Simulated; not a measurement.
# SiMg2O4, a composed functional: a self-consistent calculation at fixed positions

Program: an electronic-structure code (development build), plane waves with its own PAW datasets. The cell matches entry 9000275 of the Crystallography Open Database, at 1.040 times its volume per atom.

## Input

Lengths are in Å, energies in eV and positions fractional. Keys for the starting density, mixing and convergence are left out.

```yaml
crystal:
  lattice:
    - [-1.77799124, 1.77799124, 5.29344969]
    - [1.77799124, -1.77799124, 5.29344969]
    - [1.77799124, 1.77799124, -5.29344969]
  atoms:
    - { symbol: Si, position: [0.0, 0.0, 0.0] }
    - { symbol: Mg, position: [0.374, 0.374, 0.0] }
    - { symbol: Mg, position: [0.626, 0.626, 0.0] }
    - { symbol: O, position: [0.5, 0.0, 0.5] }
    - { symbol: O, position: [0.0, 0.5, 0.5] }
    - { symbol: O, position: [0.1647, 0.1647, 0.0] }
    - { symbol: O, position: [0.8353, 0.8353, 0.0] }
kpoints:
  mp_grid: { grid: [5, 5, 7], shift: [0.5, 0.5, 0.0] }
magnetization:
  spin_polarized: false
scf:
  occupations: { method: fermi_dirac }
  lower_state_search: "off"
hamiltonian:
  pseudopotentials: { kind: paw }
  xc: { exchange: { slater: 0.2, pbe: 0.8 }, correlation: pbesol }
basis:
  ecutwfc: 420
```

## Result

- Free energy: -6732.9100 eV per cell, -961.8443 eV per atom (its zero depends on the PAW datasets)
- Energy extrapolated to zero smearing: -6732.9100 eV per cell
- Valence electrons: 48
- k-points at the start of the run: 54
- Spin: not polarised

Electrons near each atom are the smooth valence density's integral over a sphere (radii in Å: Si 1.40, Mg 1.40, O 0.95). The spheres may overlap, only waves up to 11 Å⁻¹ are summed, and the values aren't ionic charges.

| Atom | Electrons |
|---|---|
| Si 1 | 6.80 |
| Mg 2 | 9.12 |
| Mg 3 | 9.12 |
| O 4 | 5.96 |
| O 5 | 5.96 |
| O 6 | 5.76 |
| O 7 | 5.76 |

Long-wave Fourier components of the smooth valence density, as the integral over the cell of the density times exp(-iG·r), in electrons:

| h k l | d, Å | Re | Im |
|---|---|---|---|
| 1 1 -1 | 5.293 | 7.85 | 0.00 |
| 0 1 0 | 3.371 | -4.14 | 0.00 |
| 0 1 -1 | 3.371 | -4.14 | 0.00 |
| 1 0 0 | 3.371 | -4.14 | 0.00 |
| 1 0 -1 | 3.371 | -4.14 | 0.00 |
| 2 2 -2 | 2.647 | -8.99 | 0.00 |
| 0 0 1 | 2.514 | 13.5 | 0.00 |
| 1 -1 0 | 2.514 | 13.5 | 0.00 |
| 1 2 -2 | 2.505 | 1.87 | 0.00 |
| 1 2 -1 | 2.505 | 1.87 | 0.00 |
| 2 1 -2 | 2.505 | 1.87 | 0.00 |
| 2 1 -1 | 2.505 | 1.87 | 0.00 |
| 0 2 -1 | 2.271 | -10.5 | 0.00 |
| 1 1 0 | 2.271 | -10.5 | 0.00 |

This state isn't known to be the ground state.
